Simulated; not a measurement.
# Ba2As2Li2, PBE: a self-consistent calculation at fixed positions

Program: an electronic-structure code (development build), plane waves with its own PAW datasets. The cell is a known structure type with other elements put in, at an estimated volume. It was generated, and needn't be a real material.

## Input

Lengths are in Å, energies in eV and positions fractional. Keys for the starting density, mixing and convergence are left out.

```yaml
crystal:
  lattice:
    - [4.712671, 0.0, 0.0]
    - [-2.356335, 4.081297, 0.0]
    - [0.0, 0.0, 8.672577]
  atoms:
    - { symbol: Ba, position: [0.0, 0.0, 0.0] }
    - { symbol: Ba, position: [0.0, 0.0, 0.5] }
    - { symbol: As, position: [0.6667, 0.3333, 0.25] }
    - { symbol: As, position: [0.3334, 0.6667, 0.75] }
    - { symbol: Li, position: [0.3333, 0.6667, 0.25] }
    - { symbol: Li, position: [0.6666, 0.3333, 0.75] }
kpoints:
  mp_grid: { grid: [5, 5, 2], shift: [0.0, 0.0, 0.5] }
magnetization:
  spin_polarized: false
scf:
  occupations: { method: fermi_dirac }
  lower_state_search: "off"
hamiltonian:
  pseudopotentials: { kind: paw }
  xc: pbe
basis:
  ecutwfc: 420
```

## Result

- Free energy: -22026.7268 eV per cell, -3671.1211 eV per atom (its zero depends on the PAW datasets)
- Energy extrapolated to zero smearing: -22026.7265 eV per cell
- Valence electrons: 56
- k-points at the start of the run: 9
- Spin: not polarised

Electrons near each atom are the smooth valence density's integral over a sphere (radii in Å: Ba 1.40, As 1.40, Li 1.40). The spheres may overlap, only waves up to 11 Å⁻¹ are summed, and the values aren't ionic charges.

| Atom | Electrons |
|---|---|
| Ba 1 | 7.36 |
| Ba 2 | 7.36 |
| As 3 | 14.03 |
| As 4 | 14.03 |
| Li 5 | 2.65 |
| Li 6 | 2.65 |

Long-wave Fourier components of the smooth valence density, as the integral over the cell of the density times exp(-iG·r), in electrons:

| h k l | d, Å | Re | Im |
|---|---|---|---|
| 0 0 2 | 4.336 | -17.9 | 0.00 |
| 0 1 0 | 4.081 | -3.57 | 0.00 |
| 1 0 0 | 4.081 | -3.58 | 0.00 |
| 1 -1 0 | 4.081 | -3.58 | 0.00 |
| 0 1 1 | 3.693 | -16.4 | 0.00 |
| 0 1 -1 | 3.693 | 16.4 | 0.00 |
| 1 0 1 | 3.693 | 16.4 | -0.01 |
| 1 0 -1 | 3.693 | -16.4 | 0.01 |
| 1 -1 1 | 3.693 | -16.4 | 0.01 |
| 1 -1 -1 | 3.693 | 16.4 | -0.01 |
| 0 1 2 | 2.972 | 18.6 | 0.00 |
| 0 1 -2 | 2.972 | 18.6 | 0.00 |
| 1 0 2 | 2.972 | 18.6 | 0.00 |
| 1 0 -2 | 2.972 | 18.6 | 0.00 |

This state isn't known to be the ground state.
